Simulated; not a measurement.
# BaNPr2F5, PBEsol: a self-consistent calculation at fixed positions

Program: an electronic-structure code (development build), plane waves with its own PAW datasets. The cell is a known structure type with other elements put in, then strained and with its atoms displaced. It was generated, and needn't be a real material.

## Input

Lengths are in Å, energies in eV and positions fractional. Keys for the starting density, mixing and convergence are left out.

```yaml
crystal:
  lattice:
    - [0.229802, 5.972238, 0.064443]
    - [3.910117, 0.147788, 0.021562]
    - [2.037065, 2.996786, -5.982256]
  atoms:
    - { symbol: Ba, position: [0.000493, 0.00129, 0.000126] }
    - { symbol: "N", position: [0.504365, 0.503473, 0.994751] }
    - { symbol: Pr, position: [0.700956, 0.205657, 0.593468] }
    - { symbol: Pr, position: [0.294959, 0.7943, 0.409181] }
    - { symbol: F, position: [0.114015, 0.351584, 0.289339] }
    - { symbol: F, position: [0.593912, 0.360322, 0.294137] }
    - { symbol: F, position: [0.887549, 0.64643, 0.711068] }
    - { symbol: F, position: [0.40565, 0.6447, 0.710968] }
    - { symbol: F, position: [0.495917, 0.004301, 0.998403] }
kpoints:
  mp_grid: { grid: [4, 5, 3], shift: [0.5, 0.0, 0.0] }
magnetization:
  spin_polarized: false
scf:
  occupations: { method: fermi_dirac, width: 0.0119 }
  lower_state_search: "off"
hamiltonian:
  pseudopotentials: { kind: paw }
  xc: pbesol
basis:
  ecutwfc: 420
```

## Result

- Free energy: -23929.1165 eV per cell, -2658.7907 eV per atom (its zero depends on the PAW datasets)
- Energy extrapolated to zero smearing: -23929.1061 eV per cell
- Valence electrons: 76
- k-points at the start of the run: 30
- Spin: not polarised

Electrons near each atom are the smooth valence density's integral over a sphere (radii in Å: Ba 1.40, N 1.02, Pr 1.40, F 0.96). The spheres may overlap, only waves up to 11 Å⁻¹ are summed, and the values aren't ionic charges.

| Atom | Electrons |
|---|---|
| Ba 1 | 7.35 |
| N 2 | 4.38 |
| Pr 3 | 10.47 |
| Pr 4 | 10.47 |
| F 5 | 6.68 |
| F 6 | 6.69 |
| F 7 | 6.68 |
| F 8 | 6.69 |
| F 9 | 6.66 |

Long-wave Fourier components of the smooth valence density, as its integral over the cell times exp(-iG·r), in electrons:

| h k l | d, Å | Re | Im |
|---|---|---|---|
| 0 0 1 | 6.024 | -5.22 | 0.41 |
| 1 0 0 | 5.385 | -10.8 | -0.20 |
| 1 0 1 | 5.298 | -10.4 | -0.38 |
| 0 1 0 | 3.722 | -3.95 | -0.04 |
| 0 1 1 | 3.701 | -3.58 | -0.03 |
| 1 1 1 | 3.384 | -10.0 | -0.25 |
| 1 0 -1 | 3.363 | 6.05 | 0.25 |
| 1 0 2 | 3.299 | 5.17 | -0.57 |
| 1 -1 0 | 3.156 | -8.53 | -0.44 |
| 0 0 2 | 3.012 | -2.19 | 0.56 |
| 2 0 1 | 2.979 | 1.69 | 0.69 |
| 1 1 0 | 2.976 | 10.5 | -0.24 |
| 1 1 2 | 2.925 | 10.2 | 0.35 |
| 0 1 -1 | 2.812 | 16.4 | -0.04 |

This state isn't known to be the ground state.
